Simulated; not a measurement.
# Cd6Nb2Mg2H4, PBE: a self-consistent calculation at fixed positions

Program: an electronic-structure code (development build), plane waves with its own PAW datasets. The cell is a stack of two films. It was generated, and needn't be a real material.

## Input

Lengths are in Å, energies in eV and positions fractional. Keys for the starting density, mixing and convergence are left out.

```yaml
crystal:
  lattice:
    - [4.307558, -0.125552, 0.041548]
    - [0.125552, -4.447733, 0.038842]
    - [0.111469, -0.104208, 12.20793]
  atoms:
    - { symbol: Cd, position: [0.138546, 0.907727, 0.084969] }
    - { symbol: Cd, position: [0.141224, 0.911326, 0.41163] }
    - { symbol: Cd, position: [0.640299, 0.420174, 0.07736] }
    - { symbol: Cd, position: [0.65094, 0.419856, 0.407942] }
    - { symbol: Cd, position: [0.122331, 0.416423, 0.254637] }
    - { symbol: Cd, position: [0.142475, 0.405142, 0.571459] }
    - { symbol: Nb, position: [0.653764, 0.935237, 0.256917] }
    - { symbol: Nb, position: [0.66383, 0.89273, 0.580649] }
    - { symbol: Mg, position: [0.974848, 0.648884, 0.744282] }
    - { symbol: Mg, position: [0.482785, 0.161164, 0.883372] }
    - { symbol: H, position: [0.272659, 0.953962, 0.744849] }
    - { symbol: H, position: [0.785513, 0.852948, 0.880179] }
    - { symbol: H, position: [0.687044, 0.3458, 0.751012] }
    - { symbol: H, position: [0.194738, 0.463098, 0.885207] }
kpoints:
  mp_grid: { grid: [4, 4, 2], shift: [0.0, 0.5, 0.0] }
magnetization:
  spin_polarized: false
scf:
  occupations: { method: fermi_dirac }
  lower_state_search: "off"
hamiltonian:
  pseudopotentials: { kind: paw }
  xc: pbe
basis:
  ecutwfc: 420
```

## Result

- Free energy: -62536.7073 eV per cell, -4466.9077 eV per atom (its zero depends on the PAW datasets)
- Energy extrapolated to zero smearing: -62536.5899 eV per cell
- Valence electrons: 170
- k-points at the start of the run: 16
- Spin: not polarised

Electrons near each atom are the smooth valence density's integral over a sphere (radii in Å: Cd 1.40, Nb 1.40, Mg 1.40, H 0.66). The spheres may overlap, only waves up to 11 Å⁻¹ are summed, and the values aren't ionic charges.

| Atom | Electrons |
|---|---|
| Cd 1 | 18.75 |
| Cd 2 | 18.98 |
| Cd 3 | 18.75 |
| Cd 4 | 18.97 |
| Cd 5 | 18.92 |
| Cd 6 | 18.90 |
| Nb 7 | 11.20 |
| Nb 8 | 11.11 |
| Mg 9 | 9.19 |
| Mg 10 | 9.02 |
| H 11 | 0.61 |
| H 12 | 0.65 |
| H 13 | 0.63 |
| H 14 | 0.64 |

Long-wave Fourier components of the smooth valence density, as its integral over the cell times exp(-iG·r), in electrons:

| h k l | d, Å | Re | Im |
|---|---|---|---|
| 0 0 1 | 12.205 | -20.1 | -37.8 |
| 0 0 2 | 6.103 | 12.4 | -9.16 |
| 0 1 0 | 4.442 | -13.4 | -6.22 |
| 1 0 0 | 4.302 | 12.8 | -7.23 |
| 0 1 1 | 4.196 | 4.19 | -0.13 |
| 0 1 -1 | 4.152 | 12.2 | -3.30 |
| 1 0 1 | 4.080 | -14.4 | 1.46 |
| 0 0 3 | 4.068 | -1.00 | -15.9 |
| 1 0 -1 | 4.034 | -9.16 | 6.38 |
| 0 1 2 | 3.620 | 9.85 | 3.50 |
| 0 1 -2 | 3.563 | -0.23 | -11.6 |
| 1 0 2 | 3.546 | -14.2 | -11.7 |
| 1 0 -2 | 3.486 | -6.61 | 11.0 |
| 1 1 0 | 3.182 | 2.71 | 5.30 |

This state isn't known to be the ground state.
